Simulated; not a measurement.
# Ca2Sb2Cu2, a composed functional: a self-consistent calculation at fixed positions

Program: an electronic-structure code (development build), plane waves with its own PAW datasets. The cell is strained, with displaced atoms. It was generated, and needn't be a real material.

## Input

Lengths are in Å, energies in eV and positions fractional. Keys for the starting density, mixing and convergence are left out.

```yaml
crystal:
  lattice:
    - [4.450912, 0.020809, 0.007057]
    - [-2.207435, 3.797239, 0.009274]
    - [0.012916, 0.027055, 8.074544]
  atoms:
    - { symbol: Ca, position: [0.06973, 0.075644, 0.00843] }
    - { symbol: Ca, position: [0.007873, 0.980091, 0.49389] }
    - { symbol: Sb, position: [0.288642, 0.683905, 0.703761] }
    - { symbol: Sb, position: [0.623685, 0.353625, 0.240472] }
    - { symbol: Cu, position: [0.342841, 0.669981, 0.260362], spin: 1.0 }
    - { symbol: Cu, position: [0.699061, 0.438155, 0.722474], spin: 1.0 }
kpoints:
  mp_grid: { grid: [3, 3, 1], shift: [0, 0, 0] }
magnetization:
  spin_polarized: true
scf:
  occupations: { method: fermi_dirac }
hamiltonian:
  pseudopotentials: { kind: paw }
  xc: { preset: r2scan0, exx: 0.117 }
basis:
  ecutwfc: 500
```

## Result

The hybrid ran on the mesh above. Its free energy and density were then corrected to a 5×5×3 mesh, by adding the change that an r2SCAN run showed between the two meshes.

- Free energy: -29905.2489 eV per cell, -4984.2081 eV per atom (its zero depends on the PAW datasets)
- Valence electrons: 88
- k-points at the start of the run: 5
- Spin: collinear, with every site's spin moment under 0.01 μB

Electrons near each atom are the smooth valence density's integral over a sphere (radii in Å: Ca 1.40, Sb 1.40, Cu 1.40). The spheres may overlap, only waves up to 11 Å⁻¹ are summed, and the values aren't ionic charges.

| Atom | Electrons |
|---|---|
| Ca 1 | 8.37 |
| Ca 2 | 8.53 |
| Sb 3 | 13.43 |
| Sb 4 | 13.43 |
| Cu 5 | 18.72 |
| Cu 6 | 18.72 |

Long-wave Fourier components of the smooth valence density, as the integral over the cell of the density times exp(-iG·r), in electrons:

| h k l | d, Å | Re | Im |
|---|---|---|---|
| 0 0 1 | 8.074 | -7.50 | -1.59 |
| 0 0 2 | 4.037 | -37.9 | -11.0 |
| 1 0 0 | 3.858 | -11.4 | -4.25 |
| 1 -1 0 | 3.827 | -5.17 | -6.84 |
| 0 1 0 | 3.808 | -20.8 | 7.05 |
| 1 0 1 | 3.490 | -10.3 | 7.25 |
| 1 0 -1 | 3.473 | 12.3 | -8.86 |
| 1 -1 -1 | 3.459 | -10.2 | 1.49 |
| 1 -1 1 | 3.457 | 16.0 | -0.01 |
| 0 1 1 | 3.453 | 5.53 | -11.6 |
| 0 1 -1 | 3.435 | 0.53 | -1.58 |
| 1 0 2 | 2.798 | 31.5 | -0.18 |
| 1 0 -2 | 2.781 | 27.2 | -4.63 |
| 0 1 2 | 2.779 | 36.2 | -2.86 |

This state isn't known to be the ground state.
